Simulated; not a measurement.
# Se2DyRb, PBE: a self-consistent calculation at fixed positions

Program: an electronic-structure code (development build), plane waves with its own PAW datasets. The cell is a known structure type with other elements put in, at an estimated volume. It was generated, and needn't be a real material.

## Input

Lengths are in Å, energies in eV and positions fractional. Keys for the starting density, mixing and convergence are left out.

```yaml
crystal:
  lattice:
    - [2.182836, 3.78078, 0.0]
    - [-2.182836, 3.78078, 0.0]
    - [-2.182836, 1.260257, 7.846458]
  atoms:
    - { symbol: Se, position: [0.2345, 0.531, 0.7035] }
    - { symbol: Se, position: [0.7655, 0.469, 0.2965] }
    - { symbol: Dy, position: [0.5, 0.0, 0.5] }
    - { symbol: Rb, position: [0.0, 0.0, 0.0] }
kpoints:
  mp_grid: { grid: [5, 5, 3], shift: [0.0, 0.5, 0.5] }
magnetization:
  spin_polarized: false
scf:
  occupations: { method: fermi_dirac }
  lower_state_search: "off"
hamiltonian:
  pseudopotentials: { kind: paw }
  xc: pbe
basis:
  ecutwfc: 420
```

## Result

- Free energy: -24813.6872 eV per cell, -6203.4218 eV per atom (its zero depends on the PAW datasets)
- Energy extrapolated to zero smearing: -24813.2898 eV per cell
- Valence electrons: 61
- k-points at the start of the run: 24
- Spin: not polarised

Electrons near each atom are the smooth valence density's integral over a sphere (radii in Å: Se 1.40, Dy 1.40, Rb 1.40). The spheres may overlap, only waves up to 11 Å⁻¹ are summed, and the values aren't ionic charges.

| Atom | Electrons |
|---|---|
| Se 1 | 15.00 |
| Se 2 | 15.00 |
| Dy 3 | 17.71 |
| Rb 4 | 7.46 |

Long-wave Fourier components of the smooth valence density, as its integral over the cell times exp(-iG·r), in electrons:

| h k l | d, Å | Re | Im |
|---|---|---|---|
| 0 0 1 | 7.846 | -19.2 | 0.00 |
| 0 0 2 | 3.923 | -0.95 | 0.00 |
| 1 0 0 | 3.733 | -6.66 | 0.00 |
| 0 1 1 | 3.733 | -6.66 | 0.00 |
| 1 1 0 | 3.733 | -6.66 | 0.00 |
| 1 0 -1 | 3.600 | -4.66 | 0.00 |
| 0 1 0 | 3.600 | -4.66 | 0.00 |
| 1 1 1 | 3.600 | -4.66 | 0.00 |
| 1 0 1 | 3.181 | 38.6 | 0.00 |
| 1 1 -1 | 3.181 | 38.6 | 0.00 |
| 0 1 2 | 3.181 | 38.6 | 0.00 |
| 0 1 -1 | 2.948 | 1.69 | 0.00 |
| 1 0 -2 | 2.948 | 1.69 | 0.00 |
| 1 1 2 | 2.948 | 1.69 | 0.00 |

This state isn't known to be the ground state.
